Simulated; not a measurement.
# SbMn2Na3O6, PBE: a self-consistent calculation at fixed positions

Program: an electronic-structure code (development build), plane waves with its own PAW datasets. The cell is strained, with displaced atoms. It was generated, and needn't be a real material.

## Input

Lengths are in Å, energies in eV and positions fractional. Keys for the starting density, mixing and convergence are left out.

```yaml
crystal:
  lattice:
    - [2.678447, 4.699079, -0.009187]
    - [2.705819, -4.714923, 0.050788]
    - [1.781246, 0.028788, -5.335899]
  atoms:
    - { symbol: Sb, position: [0.991899, 0.985651, 0.995987] }
    - { symbol: Mn, position: [0.670147, 0.341731, 0.987982] }
    - { symbol: Mn, position: [0.332468, 0.667475, 0.011852] }
    - { symbol: Na, position: [0.492911, 0.497429, 0.495501] }
    - { symbol: Na, position: [0.834815, 0.165135, 0.497871] }
    - { symbol: Na, position: [0.161722, 0.827546, 0.508859] }
    - { symbol: O, position: [0.632126, 0.944361, 0.202579] }
    - { symbol: O, position: [0.049694, 0.351748, 0.800753] }
    - { symbol: O, position: [0.368745, 0.059008, 0.78067] }
    - { symbol: O, position: [0.957388, 0.626897, 0.192406] }
    - { symbol: O, position: [0.772038, 0.768186, 0.802623] }
    - { symbol: O, position: [0.223354, 0.224754, 0.19692] }
kpoints:
  mp_grid: { grid: [4, 4, 4], shift: [0.0, 0.5, 0.5] }
magnetization:
  spin_polarized: false
scf:
  occupations: { method: fermi_dirac }
  lower_state_search: "off"
hamiltonian:
  pseudopotentials: { kind: paw }
  xc: pbe
basis:
  ecutwfc: 420
```

## Result

- Free energy: -22145.0691 eV per cell, -1845.4224 eV per atom (its zero depends on the PAW datasets)
- Energy extrapolated to zero smearing: -22144.8957 eV per cell
- Valence electrons: 108
- k-points at the start of the run: 32
- Spin: not polarised

Electrons near each atom are the smooth valence density's integral over a sphere (radii in Å: Sb 1.40, Mn 1.40, Na 1.40, O 0.95). The spheres may overlap, only waves up to 11 Å⁻¹ are summed, and the values aren't ionic charges.

| Atom | Electrons |
|---|---|
| Sb 1 | 14.40 |
| Mn 2 | 14.45 |
| Mn 3 | 14.52 |
| Na 4 | 8.43 |
| Na 5 | 8.53 |
| Na 6 | 8.53 |
| O 7 | 5.71 |
| O 8 | 5.72 |
| O 9 | 5.70 |
| O 10 | 5.72 |
| O 11 | 5.81 |
| O 12 | 5.72 |

Long-wave Fourier components of the smooth valence density, as its integral over the cell times exp(-iG·r), in electrons:

| h k l | d, Å | Re | Im |
|---|---|---|---|
| 0 0 1 | 5.349 | 24.4 | 0.67 |
| 1 -1 0 | 4.707 | 1.52 | -0.11 |
| 0 1 0 | 4.516 | 2.62 | 0.84 |
| 1 0 0 | 4.480 | 3.96 | 0.20 |
| 1 0 1 | 4.027 | 0.13 | 1.67 |
| 0 1 1 | 4.019 | 1.15 | 2.33 |
| 1 -1 1 | 3.556 | 2.11 | 0.12 |
| 1 -1 -1 | 3.511 | -2.86 | -1.20 |
| 0 1 -1 | 3.071 | -3.45 | 0.47 |
| 1 0 -1 | 3.045 | 0.82 | 0.72 |
| 1 -2 0 | 2.687 | 5.50 | 0.83 |
| 0 0 2 | 2.675 | 25.5 | -0.82 |
| 2 -1 0 | 2.664 | 5.08 | 0.00 |
| 1 1 1 | 2.651 | 6.99 | -0.14 |

This state isn't known to be the ground state.
